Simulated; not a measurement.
# As2Cu4, r2SCAN +U: a self-consistent calculation at fixed positions

Program: an electronic-structure code (development build), plane waves with its own PAW datasets. The cell is disordered. It was generated, and needn't be a real material.

## Input

Lengths are in Å, energies in eV and positions fractional. Keys for the starting density, mixing and convergence are left out.

```yaml
crystal:
  lattice:
    - [4.284683, -0.306917, -0.796579]
    - [-0.923902, 4.854257, -0.366625]
    - [0.789547, -0.358152, 4.267501]
  atoms:
    - { symbol: As, position: [0.821647, 0.230167, 0.796785] }
    - { symbol: As, position: [0.229666, 0.542591, 0.615545] }
    - { symbol: Cu, position: [0.551367, 0.486791, 0.175892] }
    - { symbol: Cu, position: [0.778857, 0.723224, 0.725611] }
    - { symbol: Cu, position: [0.265445, 0.047262, 0.558679] }
    - { symbol: Cu, position: [0.756317, 0.017207, 0.255287] }
kpoints:
  mp_grid: { grid: [4, 4, 4], shift: [0.0, 0.0, 0.5] }
magnetization:
  spin_polarized: false
scf:
  occupations: { method: cold, width: 0.1146 }
  lower_state_search: "off"
hamiltonian:
  pseudopotentials: { kind: paw }
  xc: r2scan
  hubbard:
    projectors: all-electron-ortho-atomic
    sites: [{ species: Cu, l: d, u_eff: 3.88 }]
basis:
  ecutwfc: 500
```

## Result

- Free energy: -36250.7417 eV per cell, -6041.7903 eV per atom (its zero depends on the PAW datasets)
- Energy extrapolated to zero smearing: -36250.7411 eV per cell
- Valence electrons: 106
- k-points at the start of the run: 32
- Spin: not polarised

Electrons near each atom are the smooth valence density's integral over a sphere (radii in Å: As 1.40, Cu 1.40). The spheres may overlap, only waves up to 11 Å⁻¹ are summed, and the values aren't ionic charges.

| Atom | Electrons |
|---|---|
| As 1 | 14.53 |
| As 2 | 14.42 |
| Cu 3 | 18.66 |
| Cu 4 | 18.98 |
| Cu 5 | 18.72 |
| Cu 6 | 18.73 |

Eigenvalues of the Hubbard occupation matrices (for one spin):

- Cu 3 3d: 0.97 0.98 0.99 0.99 0.99
- Cu 4 3d: 0.96 0.97 0.98 0.99 0.99
- Cu 5 3d: 0.96 0.98 0.99 0.99 0.99
- Cu 6 3d: 0.97 0.98 0.99 0.99 1.00

Long-wave Fourier components of the smooth valence density, as its integral over the cell times exp(-iG·r), in electrons:

| h k l | d, Å | Re | Im |
|---|---|---|---|
| 0 1 0 | 4.724 | 2.79 | -0.55 |
| 0 0 1 | 4.274 | -16.5 | 10.5 |
| 1 0 0 | 4.239 | -6.84 | 20.4 |
| 1 -1 0 | 3.619 | 17.6 | 5.10 |
| 0 1 -1 | 3.522 | -4.77 | 0.60 |
| 1 0 -1 | 3.075 | -12.8 | 4.19 |
| 1 0 1 | 2.949 | 2.72 | 41.6 |
| 1 -1 1 | 2.927 | 9.79 | -1.20 |
| 0 1 1 | 2.905 | -19.5 | -7.43 |
| 1 1 0 | 2.833 | 6.80 | 4.28 |
| 1 -1 -1 | 2.622 | -6.37 | 11.8 |
| 1 1 -1 | 2.534 | 2.60 | 21.9 |
| 0 2 0 | 2.362 | 22.8 | -18.5 |
| 1 -2 0 | 2.314 | -13.9 | -16.5 |

This state isn't known to be the ground state.
